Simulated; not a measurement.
# CsS, PBE: a self-consistent calculation at fixed positions

Program: an electronic-structure code (development build), plane waves with its own PAW datasets. The system is an isolated atom, molecule or cluster in a periodic box.

## Input

Lengths are in Å, energies in eV and positions fractional. Keys for the starting density, mixing and convergence are left out.

```yaml
crystal:
  lattice:
    - [11.246648, 0.0, 0.0]
    - [0.0, 13.299815, 0.0]
    - [0.0, 0.0, 10.596975]
  atoms:
    - { symbol: Cs, position: [0.473195196, 0.377247821, 0.508030317], spin: 0.5 }
    - { symbol: S, position: [0.526804804, 0.622752179, 0.491969683], spin: 0.5 }
kpoints:
  mp_grid: { grid: [1, 1, 1], shift: [0.0, 0.0, 0.0] }
magnetization:
  spin_polarized: true
scf:
  occupations: { method: gaussian, width: 0.1379 }
hamiltonian:
  pseudopotentials: { kind: paw }
  xc: pbe
basis:
  ecutwfc: 420
```

## Result

- Free energy: -6571.8902 eV per cell, -3285.9451 eV per atom (its zero depends on the PAW datasets)
- Energy extrapolated to zero smearing: -6571.8827 eV per cell
- Valence electrons: 15
- k-points at the start of the run: 1
- Spin: collinear
- Total spin moment of the cell: about 1.0 μB

Electrons near each atom are the smooth valence density's integral over a sphere (radii in Å: Cs 1.40, S 1.32). The spheres may overlap, only waves up to 11 Å⁻¹ are summed, and the values aren't ionic charges. The spin moments are the program's own, from other spheres that don't overlap.

| Atom | Electrons | Spin moment, μB |
|---|---|---|
| Cs 1 | 6.67 | 0.00 |
| S 2 | 4.96 | 0.82 |

Long-wave Fourier components of the smooth valence density, as its integral over the cell times exp(-iG·r), in electrons:

| h k l | d, Å | Re | Im |
|---|---|---|---|
| 0 1 0 | 13.300 | -10.2 | -1.04 |
| 1 0 0 | 11.247 | -13.7 | -0.26 |
| 0 0 1 | 10.597 | -13.9 | 0.07 |
| 1 1 0 | 8.588 | 7.80 | 1.16 |
| 1 -1 0 | 8.588 | 10.9 | -0.85 |
| 0 1 1 | 8.288 | 9.90 | 0.91 |
| 0 1 -1 | 8.288 | 8.97 | 1.01 |
| 1 0 1 | 7.713 | 12.8 | 0.17 |
| 1 0 -1 | 7.713 | 12.6 | 0.31 |
| 1 1 1 | 6.672 | -7.72 | -1.02 |
| 1 1 -1 | 6.672 | -6.71 | -1.10 |
| 1 -1 1 | 6.672 | -9.71 | 0.83 |
| 1 -1 -1 | 6.672 | -10.4 | 0.72 |
| 0 2 0 | 6.650 | 0.40 | 1.25 |

This state isn't known to be the ground state.
